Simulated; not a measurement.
# As2EuMn2, r2SCAN +U: a self-consistent calculation at fixed positions

Program: an electronic-structure code (development build), plane waves with its own PAW datasets. The cell matches entry 1525184 of the Crystallography Open Database, at 0.978 times its volume per atom.

## Input

Lengths are in Å, energies in eV and positions fractional. Keys for the starting density, mixing and convergence are left out.

```yaml
crystal:
  lattice:
    - [4.25522447, 0.0, 0.0]
    - [-2.12761223, 3.68513159, 0.0]
    - [0.0, 0.0, 7.17144781]
  atoms:
    - { symbol: As, position: [0.3333, 0.6667, 0.26] }
    - { symbol: As, position: [0.6667, 0.3333, 0.74] }
    - { symbol: Eu, position: [0.0, 0.0, 0.0], spin: 7.0 }
    - { symbol: Mn, position: [0.3333, 0.6667, 0.62], spin: -4.5 }
    - { symbol: Mn, position: [0.6667, 0.3333, 0.38], spin: 4.5 }
kpoints:
  mp_grid: { grid: [5, 5, 3], shift: [0.0, 0.0, 0.5] }
magnetization:
  spin_polarized: true
scf:
  occupations: { method: fermi_dirac, width: 0.1186 }
hamiltonian:
  pseudopotentials: { kind: paw }
  xc: r2scan
  hubbard:
    projectors: all-electron-ortho-atomic
    sites:
      - { species: Eu, l: f, u_eff: 3.81 }
      - { species: Mn, l: d, u_eff: 1.71 }
basis:
  ecutwfc: 500
```

## Result

- Free energy: -26320.9589 eV per cell, -5264.1918 eV per atom (its zero depends on the PAW datasets)
- Energy extrapolated to zero smearing: -26320.9531 eV per cell
- Valence electrons: 77
- k-points at the start of the run: 24
- Spin: collinear
- Total spin moment of the cell: about 7.0 μB

Electrons near each atom are the smooth valence density's integral over a sphere (radii in Å: As 1.40, Eu 1.40, Mn 1.40). The spheres may overlap, only waves up to 11 Å⁻¹ are summed, and the values aren't ionic charges. The spin moments are the program's own, from other spheres that don't overlap.

| Atom | Electrons | Spin moment, μB |
|---|---|---|
| As 1 | 14.35 | -0.04 |
| As 2 | 14.35 | -0.02 |
| Eu 3 | 14.88 | 6.91 |
| Mn 4 | 14.05 | -4.29 |
| Mn 5 | 14.05 | 4.28 |

Long-wave Fourier components of the smooth valence density, as its integral over the cell times exp(-iG·r), in electrons:

| h k l | d, Å | Re | Im |
|---|---|---|---|
| 0 0 1 | 7.171 | -6.88 | 0.01 |
| 1 -1 0 | 3.685 | -11.5 | 0.00 |
| 1 0 0 | 3.685 | -11.5 | 0.00 |
| 0 1 0 | 3.685 | -11.5 | 0.00 |
| 0 0 2 | 3.586 | -9.75 | 0.00 |
| 1 -1 1 | 3.278 | 24.8 | 0.01 |
| 1 -1 -1 | 3.278 | 13.4 | 0.00 |
| 0 1 1 | 3.278 | 24.8 | 0.00 |
| 0 1 -1 | 3.278 | 13.4 | 0.00 |
| 1 0 1 | 3.278 | 13.4 | 0.00 |
| 1 0 -1 | 3.278 | 24.8 | 0.00 |
| 1 -1 2 | 2.570 | 31.0 | 0.00 |
| 1 -1 -2 | 2.570 | 2.67 | 0.00 |
| 0 1 2 | 2.570 | 31.0 | -0.01 |

This state isn't known to be the ground state.
